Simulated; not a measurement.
# LuHo3Se5O4, RPBE: a self-consistent calculation at fixed positions

Program: an electronic-structure code (development build), plane waves with its own PAW datasets. The cell is a crystal's, with a point defect. It was generated, and needn't be a real material.

## Input

Lengths are in Å, energies in eV and positions fractional. Keys for the starting density, mixing and convergence are left out.

```yaml
crystal:
  lattice:
    - [-0.060982, 4.125333, -0.005801]
    - [4.011267, -0.060982, 0.066315]
    - [1.676832, 2.05827, -18.086348]
  atoms:
    - { symbol: Lu, position: [0.502041, 0.47659, 0.001357] }
    - { symbol: Ho, position: [0.10762, 0.09788, 0.771477] }
    - { symbol: Ho, position: [0.884059, 0.864801, 0.225275] }
    - { symbol: Ho, position: [0.297226, 0.314978, 0.388132] }
    - { symbol: Se, position: [0.000764, 0.996891, 0.001228] }
    - { symbol: Se, position: [0.210489, 0.201113, 0.554133] }
    - { symbol: Se, position: [0.780762, 0.790621, 0.440399] }
    - { symbol: Se, position: [0.445948, 0.430327, 0.156311] }
    - { symbol: Se, position: [0.558338, 0.591437, 0.846433] }
    - { symbol: O, position: [0.635022, 0.161285, 0.697464] }
    - { symbol: O, position: [0.134611, 0.662956, 0.698936] }
    - { symbol: O, position: [0.34206, 0.855573, 0.306893] }
    - { symbol: O, position: [0.861247, 0.347374, 0.297921] }
kpoints:
  mp_grid: { grid: [5, 5, 1], shift: [0.0, 0.5, 0.5] }
magnetization:
  spin_polarized: false
scf:
  occupations: { method: fermi_dirac }
  lower_state_search: "off"
hamiltonian:
  pseudopotentials: { kind: paw }
  xc: rpbe
basis:
  ecutwfc: 420
```

## Result

- Free energy: -78389.1085 eV per cell, -6029.9314 eV per atom (its zero depends on the PAW datasets)
- Energy extrapolated to zero smearing: -78388.0527 eV per cell
- Valence electrons: 192
- k-points at the start of the run: 13
- Spin: not polarised

Electrons near each atom are the smooth valence density's integral over a sphere (radii in Å: Lu 1.40, Ho 1.40, Se 1.40, O 0.95). The spheres may overlap, only waves up to 11 Å⁻¹ are summed, and the values aren't ionic charges.

| Atom | Electrons |
|---|---|
| Lu 1 | 22.73 |
| Ho 2 | 18.77 |
| Ho 3 | 18.75 |
| Ho 4 | 18.77 |
| Se 5 | 15.07 |
| Se 6 | 14.46 |
| Se 7 | 14.78 |
| Se 8 | 15.00 |
| Se 9 | 14.95 |
| O 10 | 5.31 |
| O 11 | 5.35 |
| O 12 | 5.50 |
| O 13 | 5.51 |

Long-wave Fourier components of the smooth valence density, as its integral over the cell times exp(-iG·r), in electrons:

| h k l | d, Å | Re | Im |
|---|---|---|---|
| 0 0 1 | 18.109 | 11.1 | -14.2 |
| 0 0 2 | 9.055 | -2.48 | 19.0 |
| 0 0 3 | 6.036 | 7.57 | -17.1 |
| 0 0 4 | 4.527 | 35.6 | 6.44 |
| 1 0 1 | 4.098 | -7.08 | 16.2 |
| 1 0 0 | 4.096 | -5.34 | -14.3 |
| 0 1 0 | 3.998 | -4.68 | -12.7 |
| 0 1 1 | 3.970 | -8.55 | 17.1 |
| 1 0 2 | 3.905 | -21.0 | -8.01 |
| 1 0 -1 | 3.900 | -29.6 | 8.98 |
| 0 1 -1 | 3.842 | -26.7 | 2.31 |
| 0 1 2 | 3.767 | -23.2 | -12.6 |
| 0 0 5 | 3.622 | 54.1 | 5.53 |
| 1 0 3 | 3.587 | -10.6 | -4.11 |

This state isn't known to be the ground state.
